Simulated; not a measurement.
# PdI2Cl6, a composed functional: a self-consistent calculation at fixed positions

Program: an electronic-structure code (development build), plane waves with its own PAW datasets. The cell is a known structure type with other elements put in, at an estimated volume. It was generated, and needn't be a real material.

## Input

Lengths are in Å, energies in eV and positions fractional. Keys for the starting density, mixing and convergence are left out.

```yaml
crystal:
  lattice:
    - [0.0, 4.888586, 4.888586]
    - [4.888586, 0.0, 4.888586]
    - [4.888586, 4.888586, 0.0]
  atoms:
    - { symbol: Pd, position: [0.0, 0.0, 0.0] }
    - { symbol: I, position: [0.25, 0.25, 0.25] }
    - { symbol: I, position: [0.75, 0.75, 0.75] }
    - { symbol: Cl, position: [0.77, 0.23, 0.23] }
    - { symbol: Cl, position: [0.23, 0.77, 0.23] }
    - { symbol: Cl, position: [0.23, 0.77, 0.77] }
    - { symbol: Cl, position: [0.77, 0.23, 0.77] }
    - { symbol: Cl, position: [0.23, 0.23, 0.77] }
    - { symbol: Cl, position: [0.77, 0.77, 0.23] }
kpoints:
  mp_grid: { grid: [2, 2, 2], shift: [0, 0, 0] }
magnetization:
  spin_polarized: false
scf:
  occupations: { method: gaussian, width: 0.0107 }
hamiltonian:
  pseudopotentials: { kind: paw }
  xc:
    exchange: pbe
    correlation: pbe
    exx: { coeff: 0.451, omega: 0.285 }
basis:
  ecutwfc: 420
```

## Result

The hybrid ran on the mesh above. Its free energy and density were then corrected to a 3×3×3 mesh, by adding the change that a PBE run showed between the two meshes.

- Free energy: -28500.2653 eV per cell, -3166.6961 eV per atom (its zero depends on the PAW datasets)
- Valence electrons: 94
- k-points at the start of the run: 3
- Spin: not polarised

Electrons near each atom are the smooth valence density's integral over a sphere (radii in Å: Pd 1.40, I 1.40, Cl 1.28). The spheres may overlap, only waves up to 11 Å⁻¹ are summed, and the values aren't ionic charges.

| Atom | Electrons |
|---|---|
| Pd 1 | 17.84 |
| I 2 | 14.75 |
| I 3 | 14.75 |
| Cl 4 | 6.19 |
| Cl 5 | 6.19 |
| Cl 6 | 6.19 |
| Cl 7 | 6.19 |
| Cl 8 | 6.19 |
| Cl 9 | 6.19 |

Long-wave Fourier components of the smooth valence density, as its integral over the cell times exp(-iG·r), in electrons:

| h k l | d, Å | Re | Im |
|---|---|---|---|
| 0 0 1 | 5.645 | 19.9 | 0.00 |
| 0 1 0 | 5.645 | 19.9 | 0.00 |
| 1 0 0 | 5.645 | 19.9 | 0.00 |
| 1 1 1 | 5.645 | 19.9 | 0.00 |
| 0 1 1 | 4.889 | -1.21 | 0.00 |
| 1 0 1 | 4.889 | -1.21 | 0.00 |
| 1 1 0 | 4.889 | -1.21 | 0.00 |
| 1 2 1 | 3.457 | 27.0 | 0.00 |
| 2 1 1 | 3.457 | 27.0 | 0.00 |
| 0 1 -1 | 3.457 | 27.0 | 0.00 |
| 1 0 -1 | 3.457 | 27.0 | 0.00 |
| 1 1 2 | 3.457 | 27.0 | 0.00 |
| 1 -1 0 | 3.457 | 27.0 | 0.00 |
| 0 1 2 | 2.948 | 10.5 | 0.00 |

This state isn't known to be the ground state.
